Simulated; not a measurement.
# O8W2Co2C, PBE: a self-consistent calculation at fixed positions

Program: an electronic-structure code (development build), plane waves with its own PAW datasets. The cell is a crystal's, with a point defect. It was generated, and needn't be a real material.

## Input

Lengths are in Å, energies in eV and positions fractional. Keys for the starting density, mixing and convergence are left out.

```yaml
crystal:
  lattice:
    - [4.783191, 0.00492, -0.008807]
    - [0.005992, 5.827802, -0.012756]
    - [-0.009338, -0.011106, 4.981641]
  atoms:
    - { symbol: O, position: [0.237069, 0.385149, 0.417712] }
    - { symbol: O, position: [0.734519, 0.37233, 0.107126] }
    - { symbol: O, position: [0.752385, 0.616499, 0.591209] }
    - { symbol: O, position: [0.267511, 0.631801, 0.900607] }
    - { symbol: W, position: [0.999705, 0.194751, 0.24039] }
    - { symbol: W, position: [0.997586, 0.819357, 0.759248] }
    - { symbol: O, position: [0.233647, 0.111205, 0.920145] }
    - { symbol: O, position: [0.788319, 0.1242, 0.571817] }
    - { symbol: O, position: [0.776985, 0.886294, 0.075075] }
    - { symbol: O, position: [0.224758, 0.887218, 0.433448] }
    - { symbol: Co, position: [0.508511, 0.670354, 0.260824] }
    - { symbol: Co, position: [0.508091, 0.323498, 0.765121] }
    - { symbol: C, position: [0.502994, 0.964336, 0.579064] }
kpoints:
  mp_grid: { grid: [4, 3, 4], shift: [0.0, 0.5, 0.5] }
magnetization:
  spin_polarized: false
scf:
  occupations: { method: fermi_dirac }
  lower_state_search: "off"
hamiltonian:
  pseudopotentials: { kind: paw }
  xc: pbe
basis:
  ecutwfc: 420
```

## Result

- Free energy: -35803.6155 eV per cell, -2754.1243 eV per atom (its zero depends on the PAW datasets)
- Energy extrapolated to zero smearing: -35803.4546 eV per cell
- Valence electrons: 114
- k-points at the start of the run: 24
- Spin: not polarised

Electrons near each atom are the smooth valence density's integral over a sphere (radii in Å: O 0.95, W 1.40, Co 1.39, C 1.06). The spheres may overlap, only waves up to 11 Å⁻¹ are summed, and the values aren't ionic charges.

| Atom | Electrons |
|---|---|
| O 1 | 5.70 |
| O 2 | 5.79 |
| O 3 | 5.68 |
| O 4 | 5.70 |
| W 5 | 13.37 |
| W 6 | 13.21 |
| O 7 | 5.70 |
| O 8 | 5.77 |
| O 9 | 5.71 |
| O 10 | 5.78 |
| Co 11 | 16.63 |
| Co 12 | 16.70 |
| C 13 | 3.63 |

Long-wave Fourier components of the smooth valence density, as its integral over the cell times exp(-iG·r), in electrons:

| h k l | d, Å | Re | Im |
|---|---|---|---|
| 0 1 0 | 5.828 | -1.74 | 0.05 |
| 0 0 1 | 4.982 | -1.82 | 1.92 |
| 1 0 0 | 4.783 | -9.01 | 1.68 |
| 0 1 -1 | 3.795 | -6.56 | -4.72 |
| 0 1 1 | 3.778 | 4.94 | 0.68 |
| 1 1 0 | 3.701 | 19.9 | -2.03 |
| 1 -1 0 | 3.694 | 18.8 | 0.11 |
| 1 0 -1 | 3.457 | -0.24 | 1.48 |
| 1 0 1 | 3.444 | 2.25 | -1.30 |
| 1 1 -1 | 2.979 | 36.1 | 2.84 |
| 1 -1 -1 | 2.967 | -31.1 | -0.97 |
| 1 -1 1 | 2.967 | 36.4 | -4.38 |
| 1 1 1 | 2.963 | -30.8 | 2.93 |
| 0 2 0 | 2.914 | -19.6 | 1.30 |

This state isn't known to be the ground state.
